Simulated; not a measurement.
# Hg2Br6Rb2, r2SCAN with spin-orbit coupling: a self-consistent calculation at fixed positions

Program: an electronic-structure code (development build), plane waves with its own PAW datasets. The cell is a known structure type with other elements put in, at an estimated volume. It was generated, and needn't be a real material.

## Input

Lengths are in Å, energies in eV and positions fractional. Keys for the starting density, mixing and convergence are left out.

```yaml
crystal:
  lattice:
    - [3.419155, 5.922147, 0.0]
    - [-3.419155, 5.922147, 0.0]
    - [0.0, 0.0, 5.877143]
  atoms:
    - { symbol: Hg, position: [0.0, 0.0, 0.0] }
    - { symbol: Hg, position: [0.0, 0.0, 0.5] }
    - { symbol: Br, position: [0.19, 0.62, 0.25] }
    - { symbol: Br, position: [0.38, 0.81, 0.75] }
    - { symbol: Br, position: [0.19, 0.19, 0.25] }
    - { symbol: Br, position: [0.81, 0.38, 0.75] }
    - { symbol: Br, position: [0.62, 0.19, 0.25] }
    - { symbol: Br, position: [0.81, 0.81, 0.75] }
    - { symbol: Rb, position: [0.6667, 0.6666, 0.25] }
    - { symbol: Rb, position: [0.3334, 0.3333, 0.75] }
kpoints:
  mp_grid: { grid: [3, 3, 3], shift: [0.0, 0.0, 0.5] }
magnetization:
  noncollinear: true
  spin_orbit: true
scf:
  occupations: { method: fermi_dirac }
hamiltonian:
  pseudopotentials: { kind: paw_fr }
  xc: r2scan
basis:
  ecutwfc: 500
```

## Result

- Free energy: -50897.3880 eV per cell, -5089.7388 eV per atom (its zero depends on the PAW datasets)
- Energy extrapolated to zero smearing: -50897.3864 eV per cell
- Valence electrons: 100
- k-points at the start of the run: 8
- Spin: spinor wavefunctions, with every site's spin moment under 0.01 μB

Electrons near each atom are the smooth valence density's integral over a sphere (radii in Å: Hg 1.40, Br 1.40, Rb 1.40). The spheres may overlap, only waves up to 11 Å⁻¹ are summed, and the values aren't ionic charges.

| Atom | Electrons |
|---|---|
| Hg 1 | 18.66 |
| Hg 2 | 18.66 |
| Br 3 | 6.24 |
| Br 4 | 6.24 |
| Br 5 | 6.24 |
| Br 6 | 6.24 |
| Br 7 | 6.24 |
| Br 8 | 6.24 |
| Rb 9 | 7.49 |
| Rb 10 | 7.49 |

Long-wave Fourier components of the smooth valence density, as its integral over the cell times exp(-iG·r), in electrons:

| h k l | d, Å | Re | Im |
|---|---|---|---|
| 0 1 0 | 5.922 | 27.9 | 0.00 |
| 1 0 0 | 5.922 | 27.9 | 0.00 |
| 1 1 0 | 5.922 | 27.9 | 0.00 |
| 0 1 1 | 4.172 | -0.47 | 0.00 |
| 0 1 -1 | 4.172 | 0.47 | 0.00 |
| 1 0 1 | 4.172 | -0.47 | 0.00 |
| 1 0 -1 | 4.172 | 0.47 | 0.00 |
| 1 1 1 | 4.172 | 0.46 | 0.00 |
| 1 1 -1 | 4.172 | -0.46 | 0.00 |
| 1 -1 0 | 3.419 | 31.1 | -0.01 |
| 1 2 0 | 3.419 | 31.1 | 0.00 |
| 2 1 0 | 3.419 | 31.1 | 0.00 |
| 0 2 0 | 2.961 | 12.8 | 0.00 |
| 2 0 0 | 2.961 | 12.8 | 0.00 |

This state isn't known to be the ground state.
